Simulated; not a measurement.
# Mo2Ge4Al2O2Cl2, PBE: a self-consistent calculation at fixed positions

Program: an electronic-structure code (development build), plane waves with its own PAW datasets. The cell is a stack of two films. It was generated, and needn't be a real material.

## Input

Lengths are in Å, energies in eV and positions fractional. Keys for the starting density, mixing and convergence are left out.

```yaml
crystal:
  lattice:
    - [3.361636, 0.007481, 0.010185]
    - [-0.776287, 3.951281, -0.028619]
    - [0.044821, -0.098187, 14.362293]
  atoms:
    - { symbol: Mo, position: [0.146488, 0.71343, 0.23188], spin: 2.0 }
    - { symbol: Mo, position: [0.270536, 0.010153, 0.043801], spin: 2.0 }
    - { symbol: Ge, position: [0.571831, 0.563495, 0.365786] }
    - { symbol: Ge, position: [0.314513, 0.026502, 0.385275] }
    - { symbol: Ge, position: [0.821493, 0.126234, 0.191403] }
    - { symbol: Ge, position: [0.535257, 0.603659, 0.109108] }
    - { symbol: Al, position: [0.360031, 0.28396, 0.680091] }
    - { symbol: Al, position: [0.845627, 0.770799, 0.75043] }
    - { symbol: O, position: [0.826141, 0.263594, 0.756911] }
    - { symbol: O, position: [0.321981, 0.817785, 0.698106] }
    - { symbol: Cl, position: [0.824597, 0.25142, 0.579728] }
    - { symbol: Cl, position: [0.320869, 0.708781, 0.88241] }
kpoints:
  mp_grid: { grid: [5, 5, 2], shift: [0.0, 0.0, 0.5] }
magnetization:
  spin_polarized: true
scf:
  occupations: { method: cold, width: 0.0703 }
hamiltonian:
  pseudopotentials: { kind: paw }
  xc: pbe
basis:
  ecutwfc: 420
```

## Result

- Free energy: -31459.2143 eV per cell, -2621.6012 eV per atom (its zero depends on the PAW datasets)
- Energy extrapolated to zero smearing: -31459.2154 eV per cell
- Valence electrons: 116
- k-points at the start of the run: 25
- Spin: collinear
- Total spin moment of the cell: about 0.2 μB

Electrons near each atom are the smooth valence density's integral over a sphere (radii in Å: Mo 1.40, Ge 1.40, Al 1.40, O 0.95, Cl 1.28). The spheres may overlap, only waves up to 11 Å⁻¹ are summed, and the values aren't ionic charges. The spin moments are the program's own, from other spheres that don't overlap.

| Atom | Electrons | Spin moment, μB |
|---|---|---|
| Mo 1 | 13.37 | 0.00 |
| Mo 2 | 12.77 | 0.10 |
| Ge 3 | 13.43 | 0.00 |
| Ge 4 | 13.31 | 0.00 |
| Ge 5 | 13.65 | 0.00 |
| Ge 6 | 13.87 | 0.00 |
| Al 7 | 3.20 | 0.00 |
| Al 8 | 3.24 | 0.00 |
| O 9 | 5.78 | 0.00 |
| O 10 | 5.89 | 0.00 |
| Cl 11 | 6.39 | 0.00 |
| Cl 12 | 6.27 | 0.00 |

Long-wave Fourier components of the smooth valence density, as its integral over the cell times exp(-iG·r), in electrons:

| h k l | d, Å | Re | Im |
|---|---|---|---|
| 0 0 1 | 14.361 | 7.03 | -33.4 |
| 0 0 2 | 7.181 | -18.2 | -8.67 |
| 0 0 3 | 4.787 | 5.34 | -20.1 |
| 0 1 0 | 3.953 | 7.51 | 9.71 |
| 0 1 -1 | 3.824 | -5.83 | 8.32 |
| 0 1 1 | 3.798 | 9.92 | 6.24 |
| 0 0 4 | 3.590 | -16.4 | 4.06 |
| 0 1 -2 | 3.483 | 7.95 | -1.03 |
| 0 1 2 | 3.443 | -0.92 | -6.05 |
| 1 0 0 | 3.300 | -14.5 | -8.71 |
| 1 0 1 | 3.219 | -0.82 | 3.25 |
| 1 0 -1 | 3.214 | 2.11 | -10.2 |
| 0 1 -3 | 3.068 | 2.89 | 6.26 |
| 0 1 3 | 3.028 | 3.99 | 2.54 |

This state isn't known to be the ground state.
